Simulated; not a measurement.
# Zn2AgAu, a composed functional: a self-consistent calculation at fixed positions

Program: an electronic-structure code (development build), plane waves with its own PAW datasets. The cell matches entry 2310025 of the Crystallography Open Database, at 1.025 times its volume per atom.

## Input

Lengths are in Å, energies in eV and positions fractional. Keys for the starting density, mixing and convergence are left out.

```yaml
crystal:
  lattice:
    - [0.0, 3.17402615, 3.17402615]
    - [3.17402615, 0.0, 3.17402615]
    - [3.17402615, 3.17402615, 0.0]
  atoms:
    - { symbol: Zn, position: [0.25, 0.25, 0.25] }
    - { symbol: Zn, position: [0.75, 0.75, 0.75] }
    - { symbol: Ag, position: [0.0, 0.0, 0.0] }
    - { symbol: Au, position: [0.5, 0.5, 0.5] }
kpoints:
  mp_grid: { grid: [5, 5, 5], shift: [0.0, 0.0, 0.0] }
magnetization:
  spin_polarized: false
scf:
  occupations: { method: gaussian, width: 0.0289 }
  lower_state_search: "off"
hamiltonian:
  pseudopotentials: { kind: paw }
  xc: { exchange: r2scan, correlation: pbesol }
basis:
  ecutwfc: 500
```

## Result

- Free energy: -27451.7730 eV per cell, -6862.9432 eV per atom (its zero depends on the PAW datasets)
- Energy extrapolated to zero smearing: -27451.7714 eV per cell
- Valence electrons: 62
- k-points at the start of the run: 10
- Spin: not polarised

Electrons near each atom are the smooth valence density's integral over a sphere (radii in Å: Zn 1.40, Ag 1.40, Au 1.40). The spheres may overlap, only waves up to 11 Å⁻¹ are summed, and the values aren't ionic charges.

| Atom | Electrons |
|---|---|
| Zn 1 | 11.31 |
| Zn 2 | 11.31 |
| Ag 3 | 18.16 |
| Au 4 | 17.94 |

Long-wave Fourier components of the smooth valence density, as its integral over the cell times exp(-iG·r), in electrons:

| h k l | d, Å | Re | Im |
|---|---|---|---|
| 0 0 1 | 3.665 | 0.67 | 0.00 |
| 0 1 0 | 3.665 | 0.67 | 0.00 |
| 1 0 0 | 3.665 | 0.67 | 0.00 |
| 1 1 1 | 3.665 | 0.67 | 0.00 |
| 0 1 1 | 3.174 | 8.08 | 0.00 |
| 1 0 1 | 3.174 | 8.08 | 0.00 |
| 1 1 0 | 3.174 | 8.08 | 0.00 |
| 0 1 -1 | 2.244 | 32.1 | 0.00 |
| 1 0 -1 | 2.244 | 32.1 | 0.00 |
| 1 1 2 | 2.244 | 32.1 | 0.00 |
| 1 2 1 | 2.244 | 32.1 | 0.00 |
| 1 -1 0 | 2.244 | 32.1 | 0.00 |
| 2 1 1 | 2.244 | 32.1 | 0.00 |
| 0 1 2 | 1.914 | 1.35 | 0.00 |

This state isn't known to be the ground state.
